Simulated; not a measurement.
# Ni2S2, PBE +U: a self-consistent calculation at fixed positions

Program: an electronic-structure code (development build), plane waves with its own PAW datasets. The cell is a known structure type with other elements put in, at an estimated volume. It was generated, and needn't be a real material.

## Input

Lengths are in Å, energies in eV and positions fractional. Keys for the starting density, mixing and convergence are left out.

```yaml
crystal:
  lattice:
    - [5.04175477, 2.52087739, 2.52087739]
    - [2.52087739, 5.04175477, 2.52087739]
    - [2.52087739, 2.52087739, 5.04175477]
  atoms:
    - { symbol: Ni, position: [0.0, 0.0, 0.0], spin: 2.0 }
    - { symbol: Ni, position: [0.5, 0.5, 0.5], spin: -2.0 }
    - { symbol: S, position: [0.25, 0.25, 0.25] }
    - { symbol: S, position: [0.75, 0.75, 0.75] }
kpoints:
  mp_grid: { grid: [6, 6, 6], shift: [0.0, 0.0, 0.0] }
magnetization:
  spin_polarized: true
scf:
  occupations: { method: fermi_dirac }
hamiltonian:
  pseudopotentials: { kind: paw }
  xc: pbe
  hubbard:
    projectors: all-electron-ortho-atomic
    sites: [{ species: Ni, l: d, u_eff: 5.33 }]
basis:
  ecutwfc: 420
```

## Result

- Free energy: -13480.9927 eV per cell, -3370.2482 eV per atom (its zero depends on the PAW datasets)
- Energy extrapolated to zero smearing: -13480.9920 eV per cell
- Valence electrons: 48
- k-points at the start of the run: 32
- Spin: collinear
- Total spin moment of the cell: about 0.0 μB

Electrons near each atom are the smooth valence density's integral over a sphere (radii in Å: Ni 1.38, S 1.32). The spheres may overlap, only waves up to 11 Å⁻¹ are summed, and the values aren't ionic charges. The spin moments are the program's own, from other spheres that don't overlap.

| Atom | Electrons | Spin moment, μB |
|---|---|---|
| Ni 1 | 17.18 | 1.48 |
| Ni 2 | 17.18 | -1.48 |
| S 3 | 5.39 | 0.00 |
| S 4 | 5.39 | 0.00 |

Long-wave Fourier components of the smooth valence density, as the integral over the cell of the density times exp(-iG·r), in electrons:

| h k l | d, Å | Re | Im |
|---|---|---|---|
| 2 2 2 | 2.911 | 21.6 | 0.00 |
| 0 1 1 | 2.911 | 21.6 | 0.00 |
| 1 0 1 | 2.911 | 21.6 | 0.00 |
| 1 1 0 | 2.911 | 21.6 | 0.00 |
| 1 2 1 | 2.521 | 28.2 | 0.00 |
| 2 1 1 | 2.521 | 28.2 | 0.00 |
| 1 1 2 | 2.521 | 28.2 | 0.00 |
| 3 3 2 | 1.782 | 19.7 | 0.00 |
| 2 3 3 | 1.782 | 19.7 | 0.00 |
| 3 2 3 | 1.782 | 19.7 | 0.00 |
| 1 -1 0 | 1.782 | 19.7 | 0.00 |
| 0 1 -1 | 1.782 | 19.7 | 0.00 |
| 1 0 -1 | 1.782 | 19.7 | 0.00 |
| 3 3 4 | 1.520 | 16.0 | 0.00 |

This state isn't known to be the ground state.
